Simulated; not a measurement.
# Pt5ZnS, r2SCAN with spin-orbit coupling: a self-consistent calculation at fixed positions

Program: an electronic-structure code (development build), plane waves with its own PAW datasets. The cell is a known structure type with other elements put in, then strained and with its atoms displaced. It was generated, and needn't be a real material.

## Input

Lengths are in Å, energies in eV and positions fractional. Keys for the starting density, mixing and convergence are left out.

```yaml
crystal:
  lattice:
    - [3.932811, -0.000125, -1.1e-05]
    - [-0.000125, 3.932558, 5.0e-06]
    - [-1.9e-05, 1.0e-05, 6.90641]
  atoms:
    - { symbol: Pt, position: [0.490264, 0.95775, 0.729479] }
    - { symbol: Pt, position: [0.95785, 0.46187, 0.708551] }
    - { symbol: Pt, position: [0.523289, 0.964444, 0.262111] }
    - { symbol: Pt, position: [0.989963, 0.517736, 0.293101] }
    - { symbol: Pt, position: [0.916969, 0.019925, 0.995978] }
    - { symbol: Zn, position: [0.448292, 0.555471, 0.993373] }
    - { symbol: S, position: [0.015908, 0.02611, 0.494222] }
kpoints:
  mp_grid: { grid: [5, 5, 3], shift: [0.0, 0.0, 0.5] }
magnetization:
  noncollinear: true
  spin_orbit: true
scf:
  occupations: { method: methfessel_paxton, width: 0.0501 }
hamiltonian:
  pseudopotentials: { kind: paw_fr }
  xc: r2scan
basis:
  ecutwfc: 500
```

## Result

- Free energy: -66788.1462 eV per cell, -9541.1637 eV per atom (its zero depends on the PAW datasets)
- Energy extrapolated to zero smearing: -66788.1463 eV per cell
- Valence electrons: 108
- k-points at the start of the run: 38
- Spin: spinor wavefunctions, with every site's spin moment under 0.01 μB

Electrons near each atom are the smooth valence density's integral over a sphere (radii in Å: Pt 1.40, Zn 1.40, S 1.32). The spheres may overlap, only waves up to 11 Å⁻¹ are summed, and the values aren't ionic charges.

| Atom | Electrons |
|---|---|
| Pt 1 | 17.19 |
| Pt 2 | 17.17 |
| Pt 3 | 17.26 |
| Pt 4 | 17.17 |
| Pt 5 | 17.27 |
| Zn 6 | 11.58 |
| S 7 | 5.80 |

Long-wave Fourier components of the smooth valence density, as its integral over the cell times exp(-iG·r), in electrons:

| h k l | d, Å | Re | Im |
|---|---|---|---|
| 0 0 1 | 6.906 | 10.4 | 0.65 |
| 1 0 0 | 3.933 | 5.55 | 8.63 |
| 0 1 0 | 3.933 | 7.29 | 5.80 |
| 0 0 2 | 3.453 | -20.6 | 0.55 |
| 1 0 -1 | 3.418 | -4.97 | 3.01 |
| 1 0 1 | 3.417 | -4.69 | 1.83 |
| 0 1 1 | 3.417 | 7.95 | 1.75 |
| 0 1 -1 | 3.417 | 0.94 | 1.95 |
| 1 -1 0 | 2.781 | -22.7 | 15.0 |
| 1 1 0 | 2.781 | -19.0 | -5.30 |
| 1 0 -2 | 2.595 | 4.50 | -2.63 |
| 1 0 2 | 2.595 | 5.59 | -0.17 |
| 0 1 2 | 2.595 | 0.53 | -3.38 |
| 0 1 -2 | 2.595 | 3.50 | -1.00 |

This state isn't known to be the ground state.
